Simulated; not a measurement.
# Rb4P6, PBEsol: a self-consistent calculation at fixed positions

Program: an electronic-structure code (development build), plane waves with its own PAW datasets. The cell is a known structure type with other elements put in, then strained and with its atoms displaced. It was generated, and needn't be a real material.

## Input

Lengths are in Å, energies in eV and positions fractional. Keys for the starting density, mixing and convergence are left out.

```yaml
crystal:
  lattice:
    - [3.725212, 5.117902, 0.001009]
    - [3.714387, -5.110069, 0.109326]
    - [-0.112035, 0.079577, -7.613102]
  atoms:
    - { symbol: Rb, position: [0.127162, 0.934033, 0.06178] }
    - { symbol: Rb, position: [0.884003, 0.078338, 0.544737] }
    - { symbol: P, position: [0.778178, 0.186981, 0.008573] }
    - { symbol: P, position: [0.204925, 0.79807, 0.507683] }
    - { symbol: P, position: [0.099173, 0.41502, 0.164494] }
    - { symbol: P, position: [0.941902, 0.612434, 0.663144] }
    - { symbol: P, position: [0.61041, 0.936731, 0.171244] }
    - { symbol: P, position: [0.40833, 0.097369, 0.662778] }
    - { symbol: Rb, position: [0.581921, 0.441598, 0.320595] }
    - { symbol: Rb, position: [0.436879, 0.547008, 0.816699] }
kpoints:
  mp_grid: { grid: [3, 3, 3], shift: [0.5, 0.5, 0.0] }
magnetization:
  spin_polarized: false
scf:
  occupations: { method: fermi_dirac }
  lower_state_search: "off"
hamiltonian:
  pseudopotentials: { kind: paw }
  xc: pbesol
basis:
  ecutwfc: 420
```

## Result

- Free energy: -17308.0660 eV per cell, -1730.8066 eV per atom (its zero depends on the PAW datasets)
- Energy extrapolated to zero smearing: -17307.9559 eV per cell
- Valence electrons: 66
- k-points at the start of the run: 14
- Spin: not polarised

Electrons near each atom are the smooth valence density's integral over a sphere (radii in Å: Rb 1.40, P 1.39). The spheres may overlap, only waves up to 11 Å⁻¹ are summed, and the values aren't ionic charges.

| Atom | Electrons |
|---|---|
| Rb 1 | 7.51 |
| Rb 2 | 7.51 |
| P 3 | 4.52 |
| P 4 | 4.58 |
| P 5 | 4.19 |
| P 6 | 4.44 |
| P 7 | 4.50 |
| P 8 | 4.33 |
| Rb 9 | 7.49 |
| Rb 10 | 7.49 |

Long-wave Fourier components of the smooth valence density, as its integral over the cell times exp(-iG·r), in electrons:

| h k l | d, Å | Re | Im |
|---|---|---|---|
| 0 0 1 | 7.609 | -0.67 | -0.86 |
| 1 0 0 | 6.022 | -0.09 | -0.07 |
| 0 1 0 | 6.007 | 2.49 | -1.08 |
| 1 -1 0 | 5.113 | 1.67 | -0.92 |
| 0 1 -1 | 4.801 | 3.05 | 1.34 |
| 1 0 -1 | 4.749 | -4.00 | -3.35 |
| 1 0 1 | 4.696 | 2.40 | -4.37 |
| 0 1 1 | 4.634 | -2.49 | -0.42 |
| 1 -1 1 | 4.286 | -1.08 | 2.65 |
| 1 -1 -1 | 4.203 | 1.60 | 1.31 |
| 0 0 2 | 3.805 | 1.43 | -8.36 |
| 1 1 0 | 3.719 | 15.2 | 1.52 |
| 1 1 -1 | 3.381 | 1.61 | -1.51 |
| 1 1 1 | 3.303 | -2.36 | -1.95 |

This state isn't known to be the ground state.
